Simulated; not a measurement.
# SmIn3, PBE: a self-consistent calculation at fixed positions

Program: an electronic-structure code (development build), plane waves with its own PAW datasets. The cell is a known structure type with other elements put in, at an estimated volume. It was generated, and needn't be a real material.

## Input

Lengths are in Å, energies in eV and positions fractional. Keys for the starting density, mixing and convergence are left out.

```yaml
crystal:
  lattice:
    - [4.637443, 0.0, 0.0]
    - [0.0, 4.637443, 0.0]
    - [0.0, 0.0, 4.637443]
  atoms:
    - { symbol: Sm, position: [0.0, 0.0, 0.0] }
    - { symbol: In, position: [0.0, 0.5, 0.5] }
    - { symbol: In, position: [0.5, 0.0, 0.5] }
    - { symbol: In, position: [0.5, 0.5, 0.0] }
kpoints:
  mp_grid: { grid: [4, 4, 4], shift: [0.5, 0.5, 0.5] }
magnetization:
  spin_polarized: false
scf:
  occupations: { method: gaussian, width: 0.0299 }
  lower_state_search: "off"
hamiltonian:
  pseudopotentials: { kind: paw }
  xc: pbe
basis:
  ecutwfc: 420
```

## Result

- Free energy: -25035.0354 eV per cell, -6258.7589 eV per atom (its zero depends on the PAW datasets)
- Energy extrapolated to zero smearing: -25035.0316 eV per cell
- Valence electrons: 55
- k-points at the start of the run: 4
- Spin: not polarised

Electrons near each atom are the smooth valence density's integral over a sphere (radii in Å: Sm 1.40, In 1.40). The spheres may overlap, only waves up to 11 Å⁻¹ are summed, and the values aren't ionic charges.

| Atom | Electrons |
|---|---|
| Sm 1 | 13.76 |
| In 2 | 11.48 |
| In 3 | 11.48 |
| In 4 | 11.48 |

Long-wave Fourier components of the smooth valence density, as its integral over the cell times exp(-iG·r), in electrons:

| h k l | d, Å | Re | Im |
|---|---|---|---|
| 0 0 1 | 4.637 | 1.90 | 0.00 |
| 0 1 0 | 4.637 | 1.90 | 0.00 |
| 1 0 0 | 4.637 | 1.90 | 0.00 |
| 0 1 1 | 3.279 | 1.18 | 0.00 |
| 0 1 -1 | 3.279 | 1.18 | 0.00 |
| 1 0 1 | 3.279 | 1.18 | 0.00 |
| 1 0 -1 | 3.279 | 1.18 | 0.00 |
| 1 1 0 | 3.279 | 1.18 | 0.00 |
| 1 -1 0 | 3.279 | 1.18 | 0.00 |
| 1 1 1 | 2.677 | 27.9 | 0.00 |
| 1 1 -1 | 2.677 | 27.9 | 0.00 |
| 1 -1 1 | 2.677 | 27.9 | 0.00 |
| 1 -1 -1 | 2.677 | 27.9 | 0.00 |
| 0 0 2 | 2.319 | 23.7 | 0.00 |

This state isn't known to be the ground state.
